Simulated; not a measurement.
# Nb2Nd2O8, a composed functional: a self-consistent calculation at fixed positions

Program: an electronic-structure code (development build), plane waves with its own PAW datasets. The cell matches entry 7707929 of the Crystallography Open Database, at 1.025 times its volume per atom.

## Input

Lengths are in Å, energies in eV and positions fractional. Keys for the starting density, mixing and convergence are left out.

```yaml
crystal:
  lattice:
    - [-2.69175529, 2.69175529, 5.78522221]
    - [2.69175529, -2.69175529, 5.78522221]
    - [2.69175529, 2.69175529, -5.78522221]
  atoms:
    - { symbol: Nb, position: [0.375, 0.125, 0.25] }
    - { symbol: Nb, position: [0.625, 0.875, 0.75] }
    - { symbol: Nd, position: [0.875, 0.625, 0.25] }
    - { symbol: Nd, position: [0.125, 0.375, 0.75] }
    - { symbol: O, position: [0.21293, 0.37657, 0.16544] }
    - { symbol: O, position: [0.87657, 0.21113, 0.16364] }
    - { symbol: O, position: [0.71113, 0.04749, 0.33456] }
    - { symbol: O, position: [0.54749, 0.71293, 0.33636] }
    - { symbol: O, position: [0.78707, 0.62343, 0.83456] }
    - { symbol: O, position: [0.12343, 0.78887, 0.83636] }
    - { symbol: O, position: [0.28887, 0.95251, 0.66544] }
    - { symbol: O, position: [0.45251, 0.28707, 0.66364] }
kpoints:
  mp_grid: { grid: [4, 4, 5], shift: [0.5, 0.5, 0.0] }
magnetization:
  spin_polarized: false
scf:
  occupations: { method: fermi_dirac }
  lower_state_search: "off"
hamiltonian:
  pseudopotentials: { kind: paw }
  xc:
    exchange: { pbe: { weight: 1.0, kappa: 1.139, mu: 0.2209 } }
    correlation: lyp
basis:
  ecutwfc: 420
```

## Result

- Free energy: -28344.8152 eV per cell, -2362.0679 eV per atom (its zero depends on the PAW datasets)
- Energy extrapolated to zero smearing: -28344.2712 eV per cell
- Valence electrons: 102
- k-points at the start of the run: 40
- Spin: not polarised

Electrons near each atom are the smooth valence density's integral over a sphere (radii in Å: Nb 1.40, Nd 1.40, O 0.95). The spheres may overlap, only waves up to 11 Å⁻¹ are summed, and the values aren't ionic charges.

| Atom | Electrons |
|---|---|
| Nb 1 | 12.11 |
| Nb 2 | 12.11 |
| Nd 3 | 11.43 |
| Nd 4 | 11.43 |
| O 5 | 5.74 |
| O 6 | 5.74 |
| O 7 | 5.74 |
| O 8 | 5.74 |
| O 9 | 5.74 |
| O 10 | 5.74 |
| O 11 | 5.74 |
| O 12 | 5.74 |

Long-wave Fourier components of the smooth valence density, as the integral over the cell of the density times exp(-iG·r), in electrons:

| h k l | d, Å | Re | Im |
|---|---|---|---|
| 0 1 0 | 4.881 | 2.21 | 0.00 |
| 0 1 -1 | 4.881 | 2.21 | 0.00 |
| 1 0 0 | 4.881 | -2.21 | 0.00 |
| 1 0 -1 | 4.881 | 2.21 | 0.00 |
| 0 2 -1 | 3.180 | 28.1 | 0.00 |
| 1 1 0 | 3.180 | -28.1 | 0.00 |
| 1 1 -2 | 3.180 | 28.1 | 0.00 |
| 2 0 -1 | 3.180 | -28.1 | 0.00 |
| 1 2 -2 | 3.135 | 6.26 | 0.00 |
| 1 2 -1 | 3.135 | -6.26 | 0.00 |
| 2 1 -2 | 3.135 | -6.26 | 0.00 |
| 2 1 -1 | 3.135 | -6.26 | 0.00 |
| 2 2 -2 | 2.893 | -4.88 | 0.00 |
| 1 -1 1 | 2.692 | 1.68 | 0.00 |

This state isn't known to be the ground state. Spin polarisation was switched off, and a magnetic state may lie much lower.
